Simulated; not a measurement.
# PbCu6O8, PBE: a self-consistent calculation at fixed positions

Program: an electronic-structure code (development build), plane waves with its own PAW datasets. The cell is disordered. It was generated, and needn't be a real material.

## Input

Lengths are in Å, energies in eV and positions fractional. Keys for the starting density, mixing and convergence are left out.

```yaml
crystal:
  lattice:
    - [5.771916, 0.629282, 0.466568]
    - [-0.061222, 4.878762, -0.887781]
    - [-1.210508, -0.067291, 6.291412]
  atoms:
    - { symbol: Pb, position: [0.349555, 0.975099, 0.417779] }
    - { symbol: Cu, position: [0.904986, 0.992581, 0.550226] }
    - { symbol: Cu, position: [0.603523, 0.394132, 0.694705] }
    - { symbol: Cu, position: [0.706727, 0.558248, 0.309487] }
    - { symbol: Cu, position: [0.219811, 0.259683, 0.832793] }
    - { symbol: Cu, position: [0.481506, 0.807486, 0.001734] }
    - { symbol: Cu, position: [0.868947, 0.053901, 0.97906] }
    - { symbol: O, position: [0.656106, 0.109283, 0.259023] }
    - { symbol: O, position: [0.118083, 0.685525, 0.985414] }
    - { symbol: O, position: [0.051637, 0.390465, 0.202615] }
    - { symbol: O, position: [0.183503, 0.804133, 0.752857] }
    - { symbol: O, position: [0.926239, 0.622368, 0.7353] }
    - { symbol: O, position: [0.352751, 0.405019, 0.293165] }
    - { symbol: O, position: [0.858068, 0.511429, 0.992289] }
    - { symbol: O, position: [0.000142, 0.798089, 0.230126] }
kpoints:
  mp_grid: { grid: [3, 4, 3], shift: [0.5, 0.5, 0.0] }
magnetization:
  spin_polarized: false
scf:
  occupations: { method: fermi_dirac }
  lower_state_search: "off"
hamiltonian:
  pseudopotentials: { kind: paw }
  xc: pbe
basis:
  ecutwfc: 420
```

## Result

- Free energy: -56165.5216 eV per cell, -3744.3681 eV per atom (its zero depends on the PAW datasets)
- Energy extrapolated to zero smearing: -56165.3510 eV per cell
- Valence electrons: 176
- k-points at the start of the run: 18
- Spin: not polarised

Electrons near each atom are the smooth valence density's integral over a sphere (radii in Å: Pb 1.40, Cu 1.40, O 0.95). The spheres may overlap, only waves up to 11 Å⁻¹ are summed, and the values aren't ionic charges.

| Atom | Electrons |
|---|---|
| Pb 1 | 11.94 |
| Cu 2 | 18.33 |
| Cu 3 | 18.24 |
| Cu 4 | 18.29 |
| Cu 5 | 18.22 |
| Cu 6 | 18.30 |
| Cu 7 | 18.33 |
| O 8 | 5.46 |
| O 9 | 5.45 |
| O 10 | 5.39 |
| O 11 | 5.45 |
| O 12 | 5.40 |
| O 13 | 5.40 |
| O 14 | 5.43 |
| O 15 | 5.46 |

Long-wave Fourier components of the smooth valence density, as the integral over the cell of the density times exp(-iG·r), in electrons:

| h k l | d, Å | Re | Im |
|---|---|---|---|
| 0 0 1 | 6.268 | 15.6 | 7.33 |
| 1 0 0 | 5.779 | 5.86 | 18.0 |
| 0 1 0 | 4.866 | 6.98 | 0.49 |
| 1 0 -1 | 4.470 | -8.18 | -14.8 |
| 0 1 -1 | 4.222 | -17.6 | 2.86 |
| 1 0 1 | 4.057 | 15.9 | -1.92 |
| 1 1 0 | 3.839 | 13.6 | -8.58 |
| 1 1 -1 | 3.619 | -2.91 | -18.7 |
| 1 -1 0 | 3.615 | 21.3 | -4.80 |
| 0 1 1 | 3.552 | 17.3 | 9.60 |
| 1 -1 1 | 3.232 | -11.2 | 41.8 |
| 0 0 2 | 3.134 | -1.14 | 14.6 |
| 1 -1 -1 | 3.040 | -15.3 | 18.7 |
| 1 1 1 | 3.012 | -22.2 | 5.27 |

This state isn't known to be the ground state.
